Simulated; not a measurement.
# Os4V2, PBE: a self-consistent calculation at fixed positions

Program: an electronic-structure code (development build), plane waves with its own PAW datasets. The cell is a known structure type with other elements put in, at an estimated volume. It was generated, and needn't be a real material.

## Input

Lengths are in Å, energies in eV and positions fractional. Keys for the starting density, mixing and convergence are left out.

```yaml
crystal:
  lattice:
    - [0.0, 3.420945, 3.420945]
    - [3.420945, 0.0, 3.420945]
    - [3.420945, 3.420945, 0.0]
  atoms:
    - { symbol: Os, position: [0.625, 0.625, 0.625] }
    - { symbol: Os, position: [0.125, 0.625, 0.625] }
    - { symbol: Os, position: [0.625, 0.625, 0.125] }
    - { symbol: Os, position: [0.625, 0.125, 0.625] }
    - { symbol: V, position: [0.0, 0.0, 0.0] }
    - { symbol: V, position: [0.25, 0.25, 0.25] }
kpoints:
  mp_grid: { grid: [5, 5, 5], shift: [0.0, 0.0, 0.0] }
magnetization:
  spin_polarized: false
scf:
  occupations: { method: fermi_dirac }
  lower_state_search: "off"
hamiltonian:
  pseudopotentials: { kind: paw }
  xc: pbe
basis:
  ecutwfc: 420
```

## Result

- Free energy: -51359.3863 eV per cell, -8559.8977 eV per atom (its zero depends on the PAW datasets)
- Energy extrapolated to zero smearing: -51359.2746 eV per cell
- Valence electrons: 90
- k-points at the start of the run: 10
- Spin: not polarised

Electrons near each atom are the smooth valence density's integral over a sphere (radii in Å: Os 1.40, V 1.40). The spheres may overlap, only waves up to 11 Å⁻¹ are summed, and the values aren't ionic charges.

| Atom | Electrons |
|---|---|
| Os 1 | 15.86 |
| Os 2 | 15.86 |
| Os 3 | 15.86 |
| Os 4 | 15.86 |
| V 5 | 12.33 |
| V 6 | 12.33 |

Long-wave Fourier components of the smooth valence density, as its integral over the cell times exp(-iG·r), in electrons:

| h k l | d, Å | Re | Im |
|---|---|---|---|
| 0 0 1 | 3.950 | -6.20 | 6.20 |
| 0 1 0 | 3.950 | -6.20 | 6.20 |
| 1 0 0 | 3.950 | -6.20 | 6.20 |
| 1 1 1 | 3.950 | -6.20 | -6.20 |
| 0 1 -1 | 2.419 | 13.9 | 0.00 |
| 1 0 -1 | 2.419 | 13.9 | 0.00 |
| 1 1 2 | 2.419 | 13.9 | 0.00 |
| 1 2 1 | 2.419 | 13.9 | 0.00 |
| 1 -1 0 | 2.419 | 13.9 | 0.00 |
| 2 1 1 | 2.419 | 13.9 | 0.00 |
| 0 1 2 | 2.063 | 13.4 | 13.4 |
| 0 2 1 | 2.063 | 13.4 | 13.4 |
| 1 0 2 | 2.063 | 13.4 | 13.4 |
| 1 2 0 | 2.063 | 13.4 | 13.4 |

This state isn't known to be the ground state.
